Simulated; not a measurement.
# Sb6Ca2Ni, a composed functional: a self-consistent calculation at fixed positions

Program: an electronic-structure code (development build), plane waves with its own PAW datasets. The cell is a crystal's, with a point defect. It was generated, and needn't be a real material.

## Input

Lengths are in Å, energies in eV and positions fractional. Keys for the starting density, mixing and convergence are left out.

```yaml
crystal:
  lattice:
    - [4.647071, -0.012912, -4.620711]
    - [-0.039125, 4.611494, -0.026213]
    - [4.632736, -0.065337, 4.606376]
  atoms:
    - { symbol: Sb, position: [0.242831, 0.001459, 0.263046] }
    - { symbol: Sb, position: [0.753687, 0.996611, 0.753492] }
    - { symbol: Sb, position: [0.993533, 0.512438, 0.004376] }
    - { symbol: Sb, position: [0.493523, 0.496265, 0.498382] }
    - { symbol: Sb, position: [0.243147, 0.009155, 0.745231] }
    - { symbol: Sb, position: [0.73919, 0.003694, 0.265364] }
    - { symbol: Ca, position: [0.000922, 0.501419, 0.504666] }
    - { symbol: Ca, position: [0.491897, 0.514336, 0.010726] }
    - { symbol: Ni, position: [0.503369, 0.990161, 0.499038] }
kpoints:
  mp_grid: { grid: [3, 4, 3], shift: [0.5, 0.0, 0.5] }
magnetization:
  spin_polarized: false
scf:
  occupations: { method: fermi_dirac }
  lower_state_search: "off"
hamiltonian:
  pseudopotentials: { kind: paw }
  xc: { exchange: r2scan, correlation: pbesol }
basis:
  ecutwfc: 500
```

## Result

- Free energy: -48549.3978 eV per cell, -5394.3775 eV per atom (its zero depends on the PAW datasets)
- Energy extrapolated to zero smearing: -48549.3311 eV per cell
- Valence electrons: 128
- k-points at the start of the run: 19
- Spin: not polarised

Electrons near each atom are the smooth valence density's integral over a sphere (radii in Å: Sb 1.40, Ca 1.40, Ni 1.38). The spheres may overlap, only waves up to 11 Å⁻¹ are summed, and the values aren't ionic charges.

| Atom | Electrons |
|---|---|
| Sb 1 | 13.29 |
| Sb 2 | 13.25 |
| Sb 3 | 13.08 |
| Sb 4 | 13.45 |
| Sb 5 | 13.26 |
| Sb 6 | 13.38 |
| Ca 7 | 8.51 |
| Ca 8 | 8.47 |
| Ni 9 | 19.06 |

Long-wave Fourier components of the smooth valence density, as its integral over the cell times exp(-iG·r), in electrons:

| h k l | d, Å | Re | Im |
|---|---|---|---|
| 1 0 0 | 6.553 | -16.3 | -0.15 |
| 0 0 1 | 6.532 | -19.3 | -0.83 |
| 1 0 1 | 4.639 | 24.4 | 2.38 |
| 1 0 -1 | 4.613 | 24.4 | -0.92 |
| 0 1 0 | 4.611 | 24.4 | 1.54 |
| 0 1 -1 | 3.803 | -17.0 | 0.13 |
| 1 -1 0 | 3.778 | -13.9 | 1.14 |
| 1 1 0 | 3.764 | -15.3 | 0.28 |
| 0 1 1 | 3.732 | -16.7 | 1.33 |
| 1 -1 1 | 3.298 | 7.00 | 0.13 |
| 1 1 -1 | 3.280 | 7.10 | 0.71 |
| 2 0 0 | 3.277 | 7.08 | -1.08 |
| 0 0 2 | 3.266 | 7.22 | 1.92 |
| 1 1 1 | 3.243 | 6.98 | -0.02 |

This state isn't known to be the ground state.
